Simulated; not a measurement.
# Ca2Ti2Si2O10, a composed functional: a self-consistent calculation at fixed positions

Program: an electronic-structure code (development build), plane waves with its own PAW datasets. The cell matches entry 9005927 of the Crystallography Open Database, at 0.969 times its volume per atom.

## Input

Lengths are in Å, energies in eV and positions fractional. Keys for the starting density, mixing and convergence are left out.

```yaml
crystal:
  lattice:
    - [-6.99817556, 0.0, 0.0]
    - [-1.3109395, -4.32760946, 2.97918486]
    - [-1.3109395, 4.32760946, 2.97918486]
  atoms:
    - { symbol: Ca, position: [0.75, 0.8311, 0.1689] }
    - { symbol: Ca, position: [0.25, 0.1689, 0.8311] }
    - { symbol: Ti, position: [0.5, 0.5, 0.5] }
    - { symbol: Ti, position: [0.0, 0.5, 0.5] }
    - { symbol: Si, position: [0.25, 0.8173, 0.1827] }
    - { symbol: Si, position: [0.75, 0.1827, 0.8173] }
    - { symbol: O, position: [0.25, 0.4297, 0.5703] }
    - { symbol: O, position: [0.75, 0.5703, 0.4297] }
    - { symbol: O, position: [0.0887, 0.1199, 0.2515] }
    - { symbol: O, position: [0.4113, 0.7485, 0.8801] }
    - { symbol: O, position: [0.9113, 0.8801, 0.7485] }
    - { symbol: O, position: [0.5887, 0.2515, 0.1199] }
    - { symbol: O, position: [0.6171, 0.1866, 0.6082] }
    - { symbol: O, position: [0.8829, 0.3918, 0.8134] }
    - { symbol: O, position: [0.3829, 0.8134, 0.3918] }
    - { symbol: O, position: [0.1171, 0.6082, 0.1866] }
kpoints:
  mp_grid: { grid: [3, 4, 4], shift: [0.5, 0.5, 0.5] }
magnetization:
  spin_polarized: false
scf:
  occupations: { method: fermi_dirac }
  lower_state_search: "off"
hamiltonian:
  pseudopotentials: { kind: paw }
  xc: { exchange: r2scan, correlation: pbe }
basis:
  ecutwfc: 500
```

## Result

- Free energy: -15643.8952 eV per cell, -977.7434 eV per atom (its zero depends on the PAW datasets)
- Energy extrapolated to zero smearing: -15643.8952 eV per cell
- Valence electrons: 112
- k-points at the start of the run: 16
- Spin: not polarised

Electrons near each atom are the smooth valence density's integral over a sphere (radii in Å: Ca 1.40, Ti 1.40, Si 1.40, O 0.95). The spheres may overlap, only waves up to 11 Å⁻¹ are summed, and the values aren't ionic charges.

| Atom | Electrons |
|---|---|
| Ca 1 | 8.52 |
| Ca 2 | 8.52 |
| Ti 3 | 12.09 |
| Ti 4 | 12.09 |
| Si 5 | 7.22 |
| Si 6 | 7.22 |
| O 7 | 5.86 |
| O 8 | 5.86 |
| O 9 | 5.92 |
| O 10 | 5.92 |
| O 11 | 5.92 |
| O 12 | 5.92 |
| O 13 | 5.92 |
| O 14 | 5.92 |
| O 15 | 5.92 |
| O 16 | 5.92 |

Long-wave Fourier components of the smooth valence density, as its integral over the cell times exp(-iG·r), in electrons:

| h k l | d, Å | Re | Im |
|---|---|---|---|
| 0 0 1 | 4.908 | -15.9 | 0.00 |
| 0 1 0 | 4.908 | -15.9 | 0.00 |
| 1 0 1 | 4.726 | 3.30 | 0.00 |
| 1 1 0 | 4.726 | -3.30 | 0.00 |
| 0 1 -1 | 4.328 | 10.3 | 0.00 |
| 1 1 -1 | 3.586 | 0.41 | 0.00 |
| 1 -1 1 | 3.586 | -0.41 | 0.00 |
| 1 0 -1 | 3.390 | 1.42 | 0.00 |
| 1 -1 0 | 3.390 | -1.42 | 0.00 |
| 2 0 1 | 3.214 | -27.5 | 0.00 |
| 2 1 0 | 3.214 | -27.5 | 0.00 |
| 2 0 0 | 3.203 | 1.48 | 0.00 |
| 0 1 1 | 2.979 | 28.6 | 0.00 |
| 2 1 1 | 2.820 | -7.01 | 0.00 |

This state isn't known to be the ground state.
